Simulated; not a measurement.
# Br2O2Sc2, r2SCAN: a self-consistent calculation at fixed positions

Program: an electronic-structure code (development build), plane waves with its own PAW datasets. The cell is disordered. It was generated, and needn't be a real material.

## Input

Lengths are in Å, energies in eV and positions fractional. Keys for the starting density, mixing and convergence are left out.

```yaml
crystal:
  lattice:
    - [5.839594, 0.115623, -0.596258]
    - [0.360168, 4.481463, 0.72031]
    - [-0.089958, 0.272109, 5.336105]
  atoms:
    - { symbol: Br, position: [0.189946, 0.461209, 0.011206] }
    - { symbol: Br, position: [0.724497, 0.61766, 0.034371] }
    - { symbol: O, position: [0.880301, 0.459729, 0.679253] }
    - { symbol: O, position: [0.400089, 0.96942, 0.052302] }
    - { symbol: Sc, position: [0.448687, 0.303429, 0.572048] }
    - { symbol: Sc, position: [0.950563, 0.006543, 0.391207] }
kpoints:
  mp_grid: { grid: [3, 4, 4], shift: [0.0, 0.5, 0.5] }
magnetization:
  spin_polarized: false
scf:
  occupations: { method: gaussian, width: 0.0503 }
  lower_state_search: "off"
hamiltonian:
  pseudopotentials: { kind: paw }
  xc: r2scan
basis:
  ecutwfc: 500
```

## Result

- Free energy: -10999.2762 eV per cell, -1833.2127 eV per atom (its zero depends on the PAW datasets)
- Energy extrapolated to zero smearing: -10999.2734 eV per cell
- Valence electrons: 48
- k-points at the start of the run: 24
- Spin: not polarised

Electrons near each atom are the smooth valence density's integral over a sphere (radii in Å: Br 1.40, O 0.95, Sc 1.40). The spheres may overlap, only waves up to 11 Å⁻¹ are summed, and the values aren't ionic charges.

| Atom | Electrons |
|---|---|
| Br 1 | 6.02 |
| Br 2 | 6.01 |
| O 3 | 5.44 |
| O 4 | 5.35 |
| Sc 5 | 9.07 |
| Sc 6 | 9.08 |

Long-wave Fourier components of the smooth valence density, as the integral over the cell of the density times exp(-iG·r), in electrons:

| h k l | d, Å | Re | Im |
|---|---|---|---|
| 1 0 0 | 5.796 | 0.73 | 0.73 |
| 0 0 1 | 5.179 | -1.30 | 0.02 |
| 0 1 0 | 4.428 | -2.52 | -6.20 |
| 1 0 -1 | 4.156 | -2.86 | -1.04 |
| 0 1 1 | 3.801 | 1.39 | -1.22 |
| 1 1 0 | 3.720 | -3.51 | 0.98 |
| 1 0 1 | 3.622 | -4.92 | -6.34 |
| 1 -1 0 | 3.347 | 4.01 | -6.14 |
| 1 -1 -1 | 3.189 | -13.3 | 8.20 |
| 1 1 1 | 3.168 | -9.84 | -13.1 |
| 0 1 -1 | 3.052 | -5.94 | 17.6 |
| 2 0 0 | 2.898 | 6.67 | 13.0 |
| 1 1 -1 | 2.893 | -9.66 | -3.66 |
| 2 0 -1 | 2.692 | -8.01 | -5.55 |

This state isn't known to be the ground state.
